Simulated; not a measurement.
# C4Pt2Rb4, r2SCAN: a self-consistent calculation at fixed positions

Program: an electronic-structure code (development build), plane waves with its own PAW datasets. The cell is strained, with displaced atoms. It was generated, and needn't be a real material.

## Input

Lengths are in Å, energies in eV and positions fractional. Keys for the starting density, mixing and convergence are left out.

```yaml
crystal:
  lattice:
    - [5.368227, -0.001018, 0.002261]
    - [-2.682795, 4.651333, 5.220014]
    - [2.687195, -4.654534, 5.225124]
  atoms:
    - { symbol: C, position: [0.993412, 0.188484, 0.187617] }
    - { symbol: C, position: [0.004889, 0.688236, 0.690623] }
    - { symbol: C, position: [0.996234, 0.302943, 0.311565] }
    - { symbol: C, position: [0.00565, 0.814939, 0.812403] }
    - { symbol: Pt, position: [0.989943, 0.000347, 0.007302] }
    - { symbol: Pt, position: [0.001823, 0.503416, 0.497209] }
    - { symbol: Rb, position: [0.329283, 0.966061, 0.300797] }
    - { symbol: Rb, position: [0.338229, 0.470391, 0.803017] }
    - { symbol: Rb, position: [0.660155, 0.525247, 0.187867] }
    - { symbol: Rb, position: [0.667034, 0.026979, 0.698029] }
kpoints:
  mp_grid: { grid: [4, 3, 3], shift: [0.5, 0.5, 0.5] }
magnetization:
  spin_polarized: false
scf:
  occupations: { method: fermi_dirac, width: 0.0206 }
  lower_state_search: "off"
hamiltonian:
  pseudopotentials: { kind: paw }
  xc: r2scan
basis:
  ecutwfc: 500
```

## Result

- Free energy: -39193.7009 eV per cell, -3919.3701 eV per atom (its zero depends on the PAW datasets)
- Energy extrapolated to zero smearing: -39193.7009 eV per cell
- Valence electrons: 88
- k-points at the start of the run: 18
- Spin: not polarised

Electrons near each atom are the smooth valence density's integral over a sphere (radii in Å: C 1.06, Pt 1.40, Rb 1.40). The spheres may overlap, only waves up to 11 Å⁻¹ are summed, and the values aren't ionic charges.

| Atom | Electrons |
|---|---|
| C 1 | 4.44 |
| C 2 | 4.25 |
| C 3 | 4.35 |
| C 4 | 4.25 |
| Pt 5 | 17.37 |
| Pt 6 | 17.27 |
| Rb 7 | 7.48 |
| Rb 8 | 7.48 |
| Rb 9 | 7.48 |
| Rb 10 | 7.48 |

Long-wave Fourier components of the smooth valence density, as the integral over the cell of the density times exp(-iG·r), in electrons:

| h k l | d, Å | Re | Im |
|---|---|---|---|
| 0 0 1 | 6.950 | 0.60 | -0.90 |
| 0 1 0 | 6.946 | 0.20 | 0.34 |
| 0 1 1 | 5.223 | 16.4 | -0.99 |
| 1 0 1 | 4.776 | -0.39 | 0.32 |
| 1 -1 0 | 4.773 | 0.08 | 0.94 |
| 0 1 -1 | 4.652 | 29.8 | 0.21 |
| 1 -1 1 | 4.651 | 30.1 | 0.46 |
| 1 0 0 | 4.649 | 29.6 | 0.65 |
| 0 0 2 | 3.475 | 1.46 | -1.12 |
| 1 0 2 | 3.475 | 35.5 | 0.76 |
| 1 1 1 | 3.473 | 1.66 | -0.68 |
| 0 2 0 | 3.473 | 35.3 | -0.07 |
| 1 -1 -1 | 3.472 | 35.1 | 0.85 |
| 1 -2 0 | 3.471 | 1.18 | 1.78 |

This state isn't known to be the ground state.
